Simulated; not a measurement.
# Cs2Tm2Zn2H6, PBE: a self-consistent calculation at fixed positions

Program: an electronic-structure code (development build), plane waves with its own PAW datasets. The cell is a known structure type with other elements put in, then strained and with its atoms displaced. It was generated, and needn't be a real material.

## Input

Lengths are in Å, energies in eV and positions fractional. Keys for the starting density, mixing and convergence are left out.

```yaml
crystal:
  lattice:
    - [3.630146, 0.006193, 0.036043]
    - [1.803169, -6.856337, -0.014515]
    - [-0.095479, -0.044839, -9.095955]
  atoms:
    - { symbol: Cs, position: [0.769457, 0.483288, 0.725463] }
    - { symbol: Cs, position: [0.234764, 0.537683, 0.283585] }
    - { symbol: Tm, position: [0.966541, 0.002163, 0.977213] }
    - { symbol: Tm, position: [0.987705, 0.999594, 0.49787] }
    - { symbol: Zn, position: [0.420278, 0.066682, 0.740432] }
    - { symbol: Zn, position: [0.547517, 0.912583, 0.260896] }
    - { symbol: H, position: [0.390131, 0.214818, 0.953155] }
    - { symbol: H, position: [0.592802, 0.735322, 0.38547] }
    - { symbol: H, position: [0.599651, 0.73513, 0.054332] }
    - { symbol: H, position: [0.44464, 0.201513, 0.57309] }
    - { symbol: H, position: [0.074063, 0.876517, 0.750078] }
    - { symbol: H, position: [0.954574, 0.122916, 0.255228] }
kpoints:
  mp_grid: { grid: [5, 3, 2], shift: [0.0, 0.0, 0.5] }
magnetization:
  spin_polarized: false
scf:
  occupations: { method: fermi_dirac }
  lower_state_search: "off"
hamiltonian:
  pseudopotentials: { kind: paw }
  xc: pbe
basis:
  ecutwfc: 420
```

## Result

- Free energy: -43896.5739 eV per cell, -3658.0478 eV per atom (its zero depends on the PAW datasets)
- Energy extrapolated to zero smearing: -43896.2300 eV per cell
- Valence electrons: 94
- k-points at the start of the run: 15
- Spin: not polarised

Electrons near each atom are the smooth valence density's integral over a sphere (radii in Å: Cs 1.40, Tm 1.40, Zn 1.40, H 0.66). The spheres may overlap, only waves up to 11 Å⁻¹ are summed, and the values aren't ionic charges.

| Atom | Electrons |
|---|---|
| Cs 1 | 6.70 |
| Cs 2 | 6.77 |
| Tm 3 | 20.90 |
| Tm 4 | 20.96 |
| Zn 5 | 11.37 |
| Zn 6 | 11.35 |
| H 7 | 0.61 |
| H 8 | 0.68 |
| H 9 | 0.58 |
| H 10 | 0.64 |
| H 11 | 0.60 |
| H 12 | 0.57 |

Long-wave Fourier components of the smooth valence density, as its integral over the cell times exp(-iG·r), in electrons:

| h k l | d, Å | Re | Im |
|---|---|---|---|
| 0 0 1 | 9.094 | -4.26 | 2.63 |
| 0 1 0 | 6.859 | 49.5 | 1.99 |
| 0 1 1 | 5.502 | 12.8 | 2.86 |
| 0 1 -1 | 5.451 | -11.5 | -3.88 |
| 0 0 2 | 4.547 | 7.42 | 6.80 |
| 0 1 2 | 3.807 | 23.2 | 2.95 |
| 0 1 -2 | 3.773 | 27.1 | -7.23 |
| 1 0 0 | 3.512 | 16.6 | 3.20 |
| 1 1 0 | 3.506 | 15.8 | 1.29 |
| 0 2 0 | 3.430 | 48.1 | -1.17 |
| 1 0 -1 | 3.301 | -0.30 | -0.74 |
| 1 1 -1 | 3.290 | -3.13 | 0.30 |
| 1 1 1 | 3.252 | 3.54 | 3.09 |
| 1 0 1 | 3.252 | 1.10 | 5.22 |

This state isn't known to be the ground state.
